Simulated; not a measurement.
# P6CoReSr2, a composed functional: a self-consistent calculation at fixed positions

Program: an electronic-structure code (development build), plane waves with its own PAW datasets. The cell is disordered. It was generated, and needn't be a real material.

## Input

Lengths are in Å, energies in eV and positions fractional. Keys for the starting density, mixing and convergence are left out.

```yaml
crystal:
  lattice:
    - [5.824379, -0.011223, 0.059502]
    - [1.043251, 6.613344, 0.660117]
    - [-1.164533, -0.052403, 5.115001]
  atoms:
    - { symbol: P, position: [0.474287, 0.354093, 0.851528] }
    - { symbol: P, position: [0.319894, 0.764171, 0.553142] }
    - { symbol: P, position: [0.730884, 0.072488, 0.277563] }
    - { symbol: P, position: [0.678048, 0.897623, 0.658932] }
    - { symbol: Co, position: [0.990946, 0.190342, 0.64209] }
    - { symbol: Re, position: [0.033114, 0.574713, 0.760236] }
    - { symbol: Sr, position: [0.536992, 0.718953, 0.107564] }
    - { symbol: Sr, position: [0.219344, 0.184853, 0.19552] }
    - { symbol: P, position: [0.593933, 0.369755, 0.462645] }
    - { symbol: P, position: [0.968081, 0.862096, 0.057674] }
kpoints:
  mp_grid: { grid: [3, 3, 4], shift: [0.5, 0.0, 0.5] }
magnetization:
  spin_polarized: false
scf:
  occupations: { method: fermi_dirac }
  lower_state_search: "off"
hamiltonian:
  pseudopotentials: { kind: paw }
  xc: { exchange: r2scan, correlation: pbe }
basis:
  ecutwfc: 500
```

## Result

- Free energy: -27670.8625 eV per cell, -2767.0862 eV per atom (its zero depends on the PAW datasets)
- Energy extrapolated to zero smearing: -27670.7427 eV per cell
- Valence electrons: 82
- k-points at the start of the run: 18
- Spin: not polarised

Electrons near each atom are the smooth valence density's integral over a sphere (radii in Å: P 1.39, Co 1.39, Re 1.40, Sr 1.40). The spheres may overlap, only waves up to 11 Å⁻¹ are summed, and the values aren't ionic charges.

| Atom | Electrons |
|---|---|
| P 1 | 4.45 |
| P 2 | 4.45 |
| P 3 | 4.75 |
| P 4 | 4.66 |
| Co 5 | 16.44 |
| Re 6 | 13.31 |
| Sr 7 | 8.25 |
| Sr 8 | 8.20 |
| P 9 | 4.64 |
| P 10 | 4.64 |

Long-wave Fourier components of the smooth valence density, as its integral over the cell times exp(-iG·r), in electrons:

| h k l | d, Å | Re | Im |
|---|---|---|---|
| 0 1 0 | 6.622 | 0.34 | -6.70 |
| 1 0 0 | 5.610 | 14.8 | -1.62 |
| 0 0 1 | 5.107 | -4.45 | 13.7 |
| 1 1 0 | 4.690 | -1.30 | -7.61 |
| 1 0 -1 | 4.282 | -6.65 | -23.2 |
| 0 1 1 | 4.226 | -0.93 | 1.57 |
| 1 -1 0 | 3.963 | 3.90 | 14.7 |
| 0 1 -1 | 3.884 | -6.00 | 19.2 |
| 1 1 -1 | 3.691 | -5.23 | 6.50 |
| 1 -1 -1 | 3.507 | 10.4 | 3.82 |
| 1 0 1 | 3.417 | -8.44 | 16.8 |
| 0 2 0 | 3.311 | -14.0 | -15.1 |
| 1 1 1 | 3.258 | -8.15 | 5.24 |
| 1 2 0 | 3.089 | -5.04 | -12.7 |

This state isn't known to be the ground state.
